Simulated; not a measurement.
# Na2Pt3S4, a composed functional: a self-consistent calculation at fixed positions

Program: an electronic-structure code (development build), plane waves with its own PAW datasets. The cell is a known structure type with other elements put in, at an estimated volume. It was generated, and needn't be a real material.

## Input

Lengths are in Å, energies in eV and positions fractional. Keys for the starting density, mixing and convergence are left out.

```yaml
crystal:
  lattice:
    - [-2.98126, 5.057412, 0.0]
    - [2.98126, 0.0, 6.205127]
    - [2.98126, 5.057412, 0.0]
  atoms:
    - { symbol: Na, position: [0.343, 0.686, 0.657] }
    - { symbol: Na, position: [0.657, 0.314, 0.343] }
    - { symbol: Pt, position: [0.0, 0.0, 0.0] }
    - { symbol: S, position: [0.29, 0.24, 0.05] }
    - { symbol: S, position: [0.95, 0.24, 0.71] }
    - { symbol: S, position: [0.71, 0.76, 0.95] }
    - { symbol: S, position: [0.05, 0.76, 0.29] }
    - { symbol: Pt, position: [0.0, 0.0, 0.5] }
    - { symbol: Pt, position: [0.5, 0.0, 0.0] }
kpoints:
  mp_grid: { grid: [2, 2, 2], shift: [0, 0, 0] }
magnetization:
  spin_polarized: false
scf:
  occupations: { method: fermi_dirac }
hamiltonian:
  pseudopotentials: { kind: paw }
  xc: { exchange: pbe, correlation: pbe, exx: { coeff: 0.202 } }
basis:
  ecutwfc: 420
```

## Result

The hybrid ran on the mesh above. Its free energy and density were then corrected to a 4×3×4 mesh, by adding the change that a PBE run showed between the two meshes.

- Free energy: -44156.3055 eV per cell, -4906.2562 eV per atom (its zero depends on the PAW datasets)
- Valence electrons: 96
- k-points at the start of the run: 5
- Spin: not polarised

Electrons near each atom are the smooth valence density's integral over a sphere (radii in Å: Na 1.40, Pt 1.40, S 1.32). The spheres may overlap, only waves up to 11 Å⁻¹ are summed, and the values aren't ionic charges.

| Atom | Electrons |
|---|---|
| Na 1 | 8.11 |
| Na 2 | 8.11 |
| Pt 3 | 17.51 |
| S 4 | 5.78 |
| S 5 | 5.78 |
| S 6 | 5.78 |
| S 7 | 5.78 |
| Pt 8 | 17.55 |
| Pt 9 | 17.55 |

Long-wave Fourier components of the smooth valence density, as its integral over the cell times exp(-iG·r), in electrons:

| h k l | d, Å | Re | Im |
|---|---|---|---|
| 0 1 0 | 6.205 | 42.5 | 0.00 |
| 1 0 1 | 5.057 | -9.14 | 0.00 |
| 0 0 1 | 4.746 | 12.2 | 0.00 |
| 0 1 1 | 4.746 | 12.2 | 0.00 |
| 1 0 0 | 4.746 | 12.2 | 0.00 |
| 1 -1 0 | 4.746 | 12.2 | 0.00 |
| 1 1 1 | 3.920 | -19.1 | 0.00 |
| 1 -1 1 | 3.920 | -19.1 | 0.00 |
| 0 1 -1 | 3.222 | 21.2 | 0.00 |
| 0 2 1 | 3.222 | 21.2 | 0.00 |
| 1 1 0 | 3.222 | 21.2 | 0.00 |
| 1 -2 0 | 3.222 | 21.2 | 0.00 |
| 0 2 0 | 3.103 | 13.4 | 0.00 |
| 1 -1 -1 | 2.981 | 12.7 | 0.00 |

This state isn't known to be the ground state.
